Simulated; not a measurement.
# K2PtCl6, r2SCAN: a self-consistent calculation at fixed positions

Program: an electronic-structure code (development build), plane waves with its own PAW datasets. The cell is a crystal's, with a point defect. It was generated, and needn't be a real material.

## Input

Lengths are in Å, energies in eV and positions fractional. Keys for the starting density, mixing and convergence are left out.

```yaml
crystal:
  lattice:
    - [-0.044204, 5.171285, 5.076427]
    - [4.895005, 0.056215, 4.976008]
    - [4.858836, 5.034697, 0.092384]
  atoms:
    - { symbol: K, position: [0.238703, 0.256018, 0.25257] }
    - { symbol: K, position: [0.742722, 0.760637, 0.739168] }
    - { symbol: Pt, position: [0.007792, 0.989014, 0.003145] }
    - { symbol: Cl, position: [0.766972, 0.225666, 0.238917] }
    - { symbol: Cl, position: [0.240782, 0.734284, 0.269748] }
    - { symbol: Cl, position: [0.242298, 0.764097, 0.7498] }
    - { symbol: Cl, position: [0.754643, 0.226824, 0.768617] }
    - { symbol: Cl, position: [0.258191, 0.21818, 0.7715] }
    - { symbol: Cl, position: [0.769007, 0.754338, 0.237828] }
kpoints:
  mp_grid: { grid: [3, 3, 3], shift: [0.0, 0.5, 0.0] }
magnetization:
  spin_polarized: false
scf:
  occupations: { method: fermi_dirac }
  lower_state_search: "off"
hamiltonian:
  pseudopotentials: { kind: paw }
  xc: r2scan
basis:
  ecutwfc: 500
```

## Result

- Free energy: -22135.5553 eV per cell, -2459.5061 eV per atom (its zero depends on the PAW datasets)
- Energy extrapolated to zero smearing: -22135.5550 eV per cell
- Valence electrons: 78
- k-points at the start of the run: 14
- Spin: not polarised

Electrons near each atom are the smooth valence density's integral over a sphere (radii in Å: K 1.40, Pt 1.40, Cl 1.28). The spheres may overlap, only waves up to 11 Å⁻¹ are summed, and the values aren't ionic charges.

| Atom | Electrons |
|---|---|
| K 1 | 7.78 |
| K 2 | 7.78 |
| Pt 3 | 16.91 |
| Cl 4 | 6.24 |
| Cl 5 | 6.13 |
| Cl 6 | 6.23 |
| Cl 7 | 6.15 |
| Cl 8 | 6.20 |
| Cl 9 | 6.21 |

Long-wave Fourier components of the smooth valence density, as the integral over the cell of the density times exp(-iG·r), in electrons:

| h k l | d, Å | Re | Im |
|---|---|---|---|
| 1 0 0 | 5.860 | 17.4 | -0.81 |
| 1 1 1 | 5.791 | 17.2 | 0.03 |
| 0 1 0 | 5.708 | 18.5 | 1.25 |
| 0 0 1 | 5.653 | 16.2 | -0.34 |
| 1 0 1 | 5.072 | 11.7 | -2.21 |
| 1 1 0 | 4.977 | 11.6 | 1.72 |
| 0 1 1 | 4.899 | 11.6 | 0.99 |
| 2 1 1 | 3.622 | 15.1 | 1.26 |
| 1 -1 0 | 3.552 | 14.9 | -0.17 |
| 1 1 2 | 3.495 | 14.9 | 0.20 |
| 1 0 -1 | 3.493 | 14.8 | 2.14 |
| 1 2 1 | 3.489 | 15.0 | 0.67 |
| 0 1 -1 | 3.486 | 15.2 | -2.84 |
| 2 0 1 | 3.090 | 11.1 | -1.20 |

This state isn't known to be the ground state.
